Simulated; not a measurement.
# Y2, HSE06: a self-consistent calculation at fixed positions

Program: an electronic-structure code (development build), plane waves with its own PAW datasets. The cell is a known structure type with other elements put in, at an estimated volume. It was generated, and needn't be a real material.

## Input

Lengths are in Å, energies in eV and positions fractional. Keys for the starting density, mixing and convergence are left out.

```yaml
crystal:
  lattice:
    - [1.857405, 3.217119, 0.0]
    - [-1.857405, 3.217119, 0.0]
    - [0.0, 0.0, 5.841604]
  atoms:
    - { symbol: "Y", position: [0.3333, 0.3334, 0.25] }
    - { symbol: "Y", position: [0.6666, 0.6667, 0.75] }
kpoints:
  mp_grid: { grid: [4, 4, 2], shift: [0, 0, 0] }
magnetization:
  spin_polarized: false
scf:
  occupations: { method: fermi_dirac, width: 0.0784 }
hamiltonian:
  pseudopotentials: { kind: paw }
  xc: hse06
basis:
  ecutwfc: 420
```

## Result

The hybrid ran on the mesh above. Its free energy and density were then corrected to a 6×6×3 mesh, by adding the change that a PBE run showed between the two meshes.

- Free energy: -7702.1545 eV per cell, -3851.0773 eV per atom (its zero depends on the PAW datasets)
- Valence electrons: 22
- k-points at the start of the run: 14
- Spin: not polarised

Electrons near each atom are the smooth valence density's integral over a sphere (radii in Å: Y 1.40). The spheres may overlap, only waves up to 11 Å⁻¹ are summed, and the values aren't ionic charges.

| Atom | Electrons |
|---|---|
| Y 1 | 8.75 |
| Y 2 | 8.75 |

Long-wave Fourier components of the smooth valence density, as its integral over the cell times exp(-iG·r), in electrons:

| h k l | d, Å | Re | Im |
|---|---|---|---|
| 0 1 0 | 3.217 | -5.54 | 0.00 |
| 1 0 0 | 3.217 | -5.54 | 0.00 |
| 1 1 0 | 3.217 | -5.54 | 0.00 |
| 0 0 2 | 2.921 | -9.95 | 0.00 |
| 0 1 1 | 2.818 | -8.26 | 0.00 |
| 0 1 -1 | 2.818 | 8.26 | 0.00 |
| 1 0 1 | 2.818 | -8.26 | 0.00 |
| 1 0 -1 | 2.818 | 8.26 | 0.00 |
| 1 1 1 | 2.818 | 8.27 | 0.00 |
| 1 1 -1 | 2.818 | -8.27 | 0.00 |
| 0 1 2 | 2.163 | 3.43 | 0.00 |
| 0 1 -2 | 2.163 | 3.43 | 0.00 |
| 1 0 2 | 2.163 | 3.43 | 0.00 |
| 1 0 -2 | 2.163 | 3.43 | 0.00 |

This state isn't known to be the ground state.
